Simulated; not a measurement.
# Ga2Pr2Ti2Te6, PBE: a self-consistent calculation at fixed positions

Program: an electronic-structure code (development build), plane waves with its own PAW datasets. The cell is a known structure type with other elements put in, then strained and with its atoms displaced. It was generated, and needn't be a real material.

## Input

Lengths are in Å, energies in eV and positions fractional. Keys for the starting density, mixing and convergence are left out.

```yaml
crystal:
  lattice:
    - [4.134457, 0.001101, -0.011404]
    - [2.065188, -7.675906, -0.011803]
    - [0.030303, -0.008745, -11.006322]
  atoms:
    - { symbol: Ga, position: [0.768113, 0.517431, 0.752828] }
    - { symbol: Ga, position: [0.257086, 0.49274, 0.247182] }
    - { symbol: Pr, position: [0.029566, 0.992199, 0.006687] }
    - { symbol: Pr, position: [0.992297, 0.998425, 0.507003] }
    - { symbol: Ti, position: [0.444684, 0.070699, 0.759764] }
    - { symbol: Ti, position: [0.518366, 0.927496, 0.25072] }
    - { symbol: Te, position: [0.377148, 0.250625, 0.942517] }
    - { symbol: Te, position: [0.640375, 0.752824, 0.428291] }
    - { symbol: Te, position: [0.614942, 0.737467, 0.071027] }
    - { symbol: Te, position: [0.374573, 0.250443, 0.565358] }
    - { symbol: Te, position: [0.086121, 0.897942, 0.746012] }
    - { symbol: Te, position: [0.951101, 0.117489, 0.24535] }
kpoints:
  mp_grid: { grid: [5, 3, 2], shift: [0.5, 0.5, 0.0] }
magnetization:
  spin_polarized: false
scf:
  occupations: { method: fermi_dirac }
  lower_state_search: "off"
hamiltonian:
  pseudopotentials: { kind: paw }
  xc: pbe
basis:
  ecutwfc: 420
```

## Result

- Free energy: -68316.6024 eV per cell, -5693.0502 eV per atom (its zero depends on the PAW datasets)
- Energy extrapolated to zero smearing: -68316.1337 eV per cell
- Valence electrons: 172
- k-points at the start of the run: 16
- Spin: not polarised

Electrons near each atom are the smooth valence density's integral over a sphere (radii in Å: Ga 1.40, Pr 1.40, Ti 1.40, Te 1.40). The spheres may overlap, only waves up to 11 Å⁻¹ are summed, and the values aren't ionic charges.

| Atom | Electrons |
|---|---|
| Ga 1 | 11.44 |
| Ga 2 | 11.47 |
| Pr 3 | 10.70 |
| Pr 4 | 10.70 |
| Ti 5 | 11.46 |
| Ti 6 | 11.43 |
| Te 7 | 14.32 |
| Te 8 | 14.37 |
| Te 9 | 14.33 |
| Te 10 | 14.30 |
| Te 11 | 14.55 |
| Te 12 | 14.43 |

Long-wave Fourier components of the smooth valence density, as its integral over the cell times exp(-iG·r), in electrons:

| h k l | d, Å | Re | Im |
|---|---|---|---|
| 0 0 1 | 11.006 | 1.48 | -1.75 |
| 0 1 0 | 7.676 | 39.6 | 0.37 |
| 0 1 1 | 6.301 | 11.2 | 0.69 |
| 0 1 -1 | 6.292 | -13.3 | -1.93 |
| 0 0 2 | 5.503 | -13.9 | -2.72 |
| 0 1 2 | 4.476 | 1.41 | -2.18 |
| 0 1 -2 | 4.469 | 2.69 | -1.19 |
| 1 0 0 | 3.993 | -12.6 | -5.33 |
| 1 1 0 | 3.992 | -14.2 | -6.14 |
| 0 2 0 | 3.838 | 4.99 | -1.89 |
| 1 1 1 | 3.759 | -1.40 | -3.96 |
| 1 0 1 | 3.759 | 3.97 | -1.10 |
| 1 0 -1 | 3.748 | -7.79 | -4.54 |
| 1 1 -1 | 3.746 | 3.88 | -2.24 |

This state isn't known to be the ground state.
